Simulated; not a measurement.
# H3LiNa, r2SCAN: a self-consistent calculation at fixed positions

Program: an electronic-structure code (development build), plane waves with its own PAW datasets. The cell is a known structure type with other elements put in, then strained and with its atoms displaced. It was generated, and needn't be a real material.

## Input

Lengths are in Å, energies in eV and positions fractional. Keys for the starting density, mixing and convergence are left out.

```yaml
crystal:
  lattice:
    - [3.469709, 0.004168, -0.00889]
    - [0.004168, 3.461624, -0.001622]
    - [-0.00889, -0.001622, 3.475003]
  atoms:
    - { symbol: H, position: [0.494658, 0.99332, 0.995523] }
    - { symbol: H, position: [0.001665, 0.492898, 0.988813] }
    - { symbol: H, position: [0.005824, 0.992324, 0.500272] }
    - { symbol: Li, position: [0.990214, 0.997698, 0.994051] }
    - { symbol: Na, position: [0.514725, 0.507301, 0.508164] }
kpoints:
  mp_grid: { grid: [5, 5, 5], shift: [0.0, 0.0, 0.5] }
magnetization:
  spin_polarized: false
scf:
  occupations: { method: methfessel_paxton, width: 0.0287 }
  lower_state_search: "off"
hamiltonian:
  pseudopotentials: { kind: paw }
  xc: r2scan
basis:
  ecutwfc: 500
```

## Result

- Free energy: -1740.9309 eV per cell, -348.1862 eV per atom (its zero depends on the PAW datasets)
- Energy extrapolated to zero smearing: -1740.9308 eV per cell
- Valence electrons: 15
- k-points at the start of the run: 63
- Spin: not polarised

Electrons near each atom are the smooth valence density's integral over a sphere (radii in Å: H 0.66, Li 1.40, Na 1.40). The spheres may overlap, only waves up to 11 Å⁻¹ are summed, and the values aren't ionic charges.

| Atom | Electrons |
|---|---|
| H 1 | 0.62 |
| H 2 | 0.62 |
| H 3 | 0.61 |
| Li 4 | 3.47 |
| Na 5 | 8.33 |

Long-wave Fourier components of the smooth valence density, as its integral over the cell times exp(-iG·r), in electrons:

| h k l | d, Å | Re | Im |
|---|---|---|---|
| 0 0 1 | 3.475 | -4.15 | 0.52 |
| 1 0 0 | 3.470 | -4.16 | 0.72 |
| 0 1 0 | 3.462 | -4.18 | 0.39 |
| 1 0 -1 | 2.462 | 7.17 | -0.24 |
| 0 1 -1 | 2.454 | 7.16 | -0.01 |
| 1 1 0 | 2.454 | 7.07 | -0.77 |
| 0 1 1 | 2.451 | 7.13 | -0.56 |
| 1 0 1 | 2.449 | 7.09 | -0.68 |
| 1 -1 0 | 2.448 | 7.11 | -0.22 |
| 1 1 -1 | 2.008 | -5.18 | 0.51 |
| 1 -1 -1 | 2.004 | -5.18 | 0.10 |
| 1 1 1 | 2.000 | -5.08 | 1.08 |
| 1 -1 1 | 1.998 | -5.15 | 0.67 |
| 0 0 2 | 1.738 | 7.08 | -0.32 |

This state isn't known to be the ground state.
